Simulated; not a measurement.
# Pd3Ti3Sn3, PBE: a self-consistent calculation at fixed positions

Program: an electronic-structure code (development build), plane waves with its own PAW datasets. The cell is a known structure type with other elements put in, then strained and with its atoms displaced. It was generated, and needn't be a real material.

## Input

Lengths are in Å, energies in eV and positions fractional. Keys for the starting density, mixing and convergence are left out.

```yaml
crystal:
  lattice:
    - [7.112201, 0.007295, -0.006923]
    - [-3.549783, 6.140319, 0.015954]
    - [-0.003879, 0.008082, 3.980371]
  atoms:
    - { symbol: Pd, position: [0.210528, 0.960327, 0.511289] }
    - { symbol: Pd, position: [0.732659, 0.713549, 0.548798] }
    - { symbol: Pd, position: [0.987545, 0.252346, 0.446644] }
    - { symbol: Ti, position: [0.586875, 0.989866, 0.978951] }
    - { symbol: Ti, position: [0.435016, 0.405081, 0.000368] }
    - { symbol: Ti, position: [0.986844, 0.566567, 0.985121] }
    - { symbol: Sn, position: [0.347081, 0.605685, 0.49915] }
    - { symbol: Sn, position: [0.668328, 0.386312, 0.524753] }
    - { symbol: Sn, position: [0.057235, 0.030463, 0.087529] }
kpoints:
  mp_grid: { grid: [3, 3, 5], shift: [0.0, 0.5, 0.5] }
magnetization:
  spin_polarized: false
scf:
  occupations: { method: fermi_dirac }
  lower_state_search: "off"
hamiltonian:
  pseudopotentials: { kind: paw }
  xc: pbe
basis:
  ecutwfc: 420
```

## Result

- Free energy: -46488.5652 eV per cell, -5165.3961 eV per atom (its zero depends on the PAW datasets)
- Energy extrapolated to zero smearing: -46488.4498 eV per cell
- Valence electrons: 132
- k-points at the start of the run: 23
- Spin: not polarised

Electrons near each atom are the smooth valence density's integral over a sphere (radii in Å: Pd 1.40, Ti 1.40, Sn 1.40). The spheres may overlap, only waves up to 11 Å⁻¹ are summed, and the values aren't ionic charges.

| Atom | Electrons |
|---|---|
| Pd 1 | 17.53 |
| Pd 2 | 17.77 |
| Pd 3 | 17.45 |
| Ti 4 | 10.40 |
| Ti 5 | 11.00 |
| Ti 6 | 10.61 |
| Sn 7 | 12.58 |
| Sn 8 | 12.96 |
| Sn 9 | 12.83 |

Long-wave Fourier components of the smooth valence density, as the integral over the cell of the density times exp(-iG·r), in electrons:

| h k l | d, Å | Re | Im |
|---|---|---|---|
| 1 0 0 | 6.161 | 8.63 | 0.17 |
| 1 -1 0 | 6.150 | 15.9 | -4.80 |
| 0 1 0 | 6.144 | -2.86 | -0.18 |
| 0 0 1 | 3.980 | -25.6 | -1.19 |
| 2 -1 0 | 3.556 | -1.56 | 2.32 |
| 1 1 0 | 3.553 | 9.84 | -20.9 |
| 1 -2 0 | 3.546 | -5.20 | -10.2 |
| 1 -1 -1 | 3.347 | -12.4 | 2.06 |
| 0 1 1 | 3.347 | -2.58 | -10.0 |
| 1 0 1 | 3.344 | -9.36 | -11.7 |
| 1 0 -1 | 3.343 | 2.88 | 7.37 |
| 1 -1 1 | 3.336 | -0.63 | -2.34 |
| 0 1 -1 | 3.334 | 14.3 | 0.33 |
| 2 0 0 | 3.080 | 4.44 | -11.2 |

This state isn't known to be the ground state.
